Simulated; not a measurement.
# Gd2NiO5Ba, r2SCAN: a self-consistent calculation at fixed positions

Program: an electronic-structure code (development build), plane waves with its own PAW datasets. The cell matches entry 1547144 of the Crystallography Open Database, at 1.035 times its volume per atom.

## Input

Lengths are in Å, energies in eV and positions fractional. Keys for the starting density, mixing and convergence are left out.

```yaml
crystal:
  lattice:
    - [0.0, 5.906161, 0.0]
    - [3.830892, 0.0, 0.0]
    - [1.915446, 2.95308, -5.815325]
  atoms:
    - { symbol: Gd, position: [0.2028, 0.2028, 0.5944] }
    - { symbol: Gd, position: [0.7972, 0.7972, 0.4056] }
    - { symbol: Ni, position: [0.0, 0.5, 0.0] }
    - { symbol: O, position: [0.3876, 0.6469, 0.7062] }
    - { symbol: O, position: [0.9062, 0.6469, 0.7062] }
    - { symbol: O, position: [0.6124, 0.3531, 0.2938] }
    - { symbol: O, position: [0.0938, 0.3531, 0.2938] }
    - { symbol: O, position: [0.0, 0.0, 0.0] }
    - { symbol: Ba, position: [0.5, 0.0, 0.0] }
kpoints:
  mp_grid: { grid: [4, 5, 3], shift: [0.0, 0.0, 0.0] }
magnetization:
  spin_polarized: false
scf:
  occupations: { method: methfessel_paxton, width: 0.2499 }
hamiltonian:
  pseudopotentials: { kind: paw }
  xc: r2scan
basis:
  ecutwfc: 500
```

## Result

- Free energy: -33340.3886 eV per cell, -3704.4876 eV per atom (its zero depends on the PAW datasets)
- Energy extrapolated to zero smearing: -33340.3812 eV per cell
- Valence electrons: 94
- k-points at the start of the run: 31 (the crystal's symmetry wasn't imposed)
- Spin: not polarised

Electrons near each atom are the smooth valence density's integral over a sphere (radii in Å: Gd 1.40, Ni 1.38, O 0.95, Ba 1.40). The spheres may overlap, only waves up to 11 Å⁻¹ are summed, and the values aren't ionic charges.

| Atom | Electrons |
|---|---|
| Gd 1 | 15.86 |
| Gd 2 | 15.86 |
| Ni 3 | 17.80 |
| O 4 | 5.65 |
| O 5 | 5.65 |
| O 6 | 5.65 |
| O 7 | 5.65 |
| O 8 | 5.75 |
| Ba 9 | 7.33 |

Long-wave Fourier components of the smooth valence density, as its integral over the cell times exp(-iG·r), in electrons:

| h k l | d, Å | Re | Im |
|---|---|---|---|
| 0 0 1 | 5.815 | -1.92 | 0.00 |
| 1 0 0 | 5.266 | 24.4 | 0.00 |
| 1 0 1 | 5.266 | 24.4 | 0.00 |
| 0 1 0 | 3.639 | -10.1 | -0.01 |
| 0 1 1 | 3.639 | -10.1 | -0.01 |
| 1 0 -1 | 3.241 | -3.67 | 0.00 |
| 1 0 2 | 3.241 | -3.67 | 0.00 |
| 1 1 1 | 3.214 | 8.22 | -0.01 |
| 1 -1 0 | 3.214 | 8.22 | 0.01 |
| 2 0 1 | 2.953 | 23.9 | 0.00 |
| 0 0 2 | 2.908 | 13.4 | 0.00 |
| 1 1 0 | 2.813 | -28.0 | 0.01 |
| 1 -1 -1 | 2.813 | -28.0 | -0.01 |
| 1 1 2 | 2.813 | -28.0 | 0.01 |

This state isn't known to be the ground state.
